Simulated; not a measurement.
# Ba2Ti2O6, r2SCAN: a self-consistent calculation at fixed positions

Program: an electronic-structure code (development build), plane waves with its own PAW datasets. The cell matches entry 2100860 of the Crystallography Open Database, at 0.999 times its volume per atom.

## Input

Lengths are in Å, energies in eV and positions fractional. Keys for the starting density, mixing and convergence are left out.

```yaml
crystal:
  lattice:
    - [3.99865916, 3.99865916, 0.0]
    - [0.0, 3.99865916, 4.01685397]
    - [3.99865916, 0.0, 4.01685397]
  atoms:
    - { symbol: Ba, position: [0.0, 0.0, 0.0] }
    - { symbol: Ba, position: [0.5, 0.5, 0.5] }
    - { symbol: Ti, position: [0.25, 0.25, 0.25] }
    - { symbol: Ti, position: [0.75, 0.75, 0.75] }
    - { symbol: O, position: [0.0, 0.5, 0.5] }
    - { symbol: O, position: [0.5, 0.0, 0.0] }
    - { symbol: O, position: [0.0, 0.0, 0.5] }
    - { symbol: O, position: [0.5, 0.5, 0.0] }
    - { symbol: O, position: [0.0, 0.5, 0.0] }
    - { symbol: O, position: [0.5, 0.0, 0.5] }
kpoints:
  mp_grid: { grid: [4, 4, 4], shift: [0.0, 0.5, 0.5] }
magnetization:
  spin_polarized: false
scf:
  occupations: { method: fermi_dirac }
hamiltonian:
  pseudopotentials: { kind: paw }
  xc: r2scan
basis:
  ecutwfc: 500
```

## Result

- Free energy: -20367.5826 eV per cell, -2036.7583 eV per atom (its zero depends on the PAW datasets)
- Energy extrapolated to zero smearing: -20367.5826 eV per cell
- Valence electrons: 80
- k-points at the start of the run: 11
- Spin: not polarised

Electrons near each atom are the smooth valence density's integral over a sphere (radii in Å: Ba 1.40, Ti 1.40, O 0.95). The spheres may overlap, only waves up to 11 Å⁻¹ are summed, and the values aren't ionic charges.

| Atom | Electrons |
|---|---|
| Ba 1 | 7.44 |
| Ba 2 | 7.44 |
| Ti 3 | 11.61 |
| Ti 4 | 11.61 |
| O 5 | 5.74 |
| O 6 | 5.74 |
| O 7 | 5.74 |
| O 8 | 5.74 |
| O 9 | 5.74 |
| O 10 | 5.74 |

Long-wave Fourier components of the smooth valence density, as its integral over the cell times exp(-iG·r), in electrons:

| h k l | d, Å | Re | Im |
|---|---|---|---|
| 0 1 1 | 4.017 | -17.0 | 0.00 |
| 1 0 1 | 3.999 | -17.0 | 0.00 |
| 1 1 0 | 3.999 | -17.0 | 0.00 |
| 1 0 -1 | 2.834 | 11.0 | 0.00 |
| 1 1 2 | 2.834 | 11.0 | 0.00 |
| 1 2 1 | 2.834 | 11.0 | 0.00 |
| 1 -1 0 | 2.834 | 11.0 | 0.00 |
| 0 1 -1 | 2.828 | 10.9 | 0.00 |
| 2 1 1 | 2.828 | 10.9 | 0.00 |
| 0 2 0 | 2.312 | 14.3 | 0.00 |
| 2 0 0 | 2.312 | 14.3 | 0.00 |
| 2 2 2 | 2.312 | 14.3 | 0.00 |
| 0 0 2 | 2.312 | 14.3 | 0.00 |
| 0 2 2 | 2.008 | 29.9 | 0.00 |

This state isn't known to be the ground state.
